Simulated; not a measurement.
# PdCoO2, a composed functional: a self-consistent calculation at fixed positions

Program: an electronic-structure code (development build), plane waves with its own PAW datasets. The cell is strained, with displaced atoms. It was generated, and needn't be a real material.

## Input

Lengths are in Å, energies in eV and positions fractional. Keys for the starting density, mixing and convergence are left out.

```yaml
crystal:
  lattice:
    - [1.352558, 2.373114, 0.007438]
    - [-1.433532, 2.419864, -0.027587]
    - [0.100365, -1.622029, 5.674641]
  atoms:
    - { symbol: Pd, position: [0.997311, 0.012979, 0.00248], spin: 1.0 }
    - { symbol: Co, position: [0.512201, 0.489787, 0.495224], spin: 3.0 }
    - { symbol: O, position: [0.099537, 0.110978, 0.330382] }
    - { symbol: O, position: [0.887377, 0.881166, 0.653718] }
kpoints:
  mp_grid: { grid: [8, 7, 3], shift: [0, 0, 0] }
magnetization:
  spin_polarized: true
scf:
  occupations: { method: fermi_dirac, width: 0.0374 }
hamiltonian:
  pseudopotentials: { kind: paw }
  xc: { preset: r2scan0, exx: 0.076 }
basis:
  ecutwfc: 500
```

## Result

- Free energy: -13251.7133 eV per cell, -3312.9283 eV per atom (its zero depends on the PAW datasets)
- Energy extrapolated to zero smearing: -13251.7127 eV per cell
- Valence electrons: 47
- k-points at the start of the run: 85
- Spin: collinear, with every site's spin moment under 0.01 μB

Electrons near each atom are the smooth valence density's integral over a sphere (radii in Å: Pd 1.40, Co 1.39, O 0.95). The spheres may overlap, only waves up to 11 Å⁻¹ are summed, and the values aren't ionic charges.

| Atom | Electrons |
|---|---|
| Pd 1 | 17.78 |
| Co 2 | 18.73 |
| O 3 | 5.93 |
| O 4 | 5.89 |

Long-wave Fourier components of the smooth valence density, as its integral over the cell times exp(-iG·r), in electrons:

| h k l | d, Å | Re | Im |
|---|---|---|---|
| 0 0 1 | 5.666 | -5.39 | -0.99 |
| 0 0 2 | 2.833 | 19.5 | 0.00 |
| 0 1 0 | 2.409 | 3.97 | -1.33 |
| 1 1 -1 | 2.375 | 3.78 | 0.10 |
| 0 1 -1 | 2.365 | 21.3 | -0.26 |
| 1 0 0 | 2.356 | 4.04 | 1.22 |
| 1 1 0 | 2.301 | 20.9 | -0.62 |
| 1 0 -1 | 2.275 | 20.1 | -0.84 |
| 0 1 1 | 2.094 | 11.6 | -0.29 |
| 1 1 -2 | 2.094 | 11.6 | -0.77 |
| 1 0 1 | 2.088 | 11.8 | -1.01 |
| 0 1 -2 | 2.009 | -7.77 | 0.01 |
| 1 1 1 | 1.951 | -7.65 | -1.37 |
| 1 0 -2 | 1.930 | -7.38 | 1.91 |

This state isn't known to be the ground state. A hybrid can settle in a wrong state on a partly filled d or f shell, so these values are doubtful.
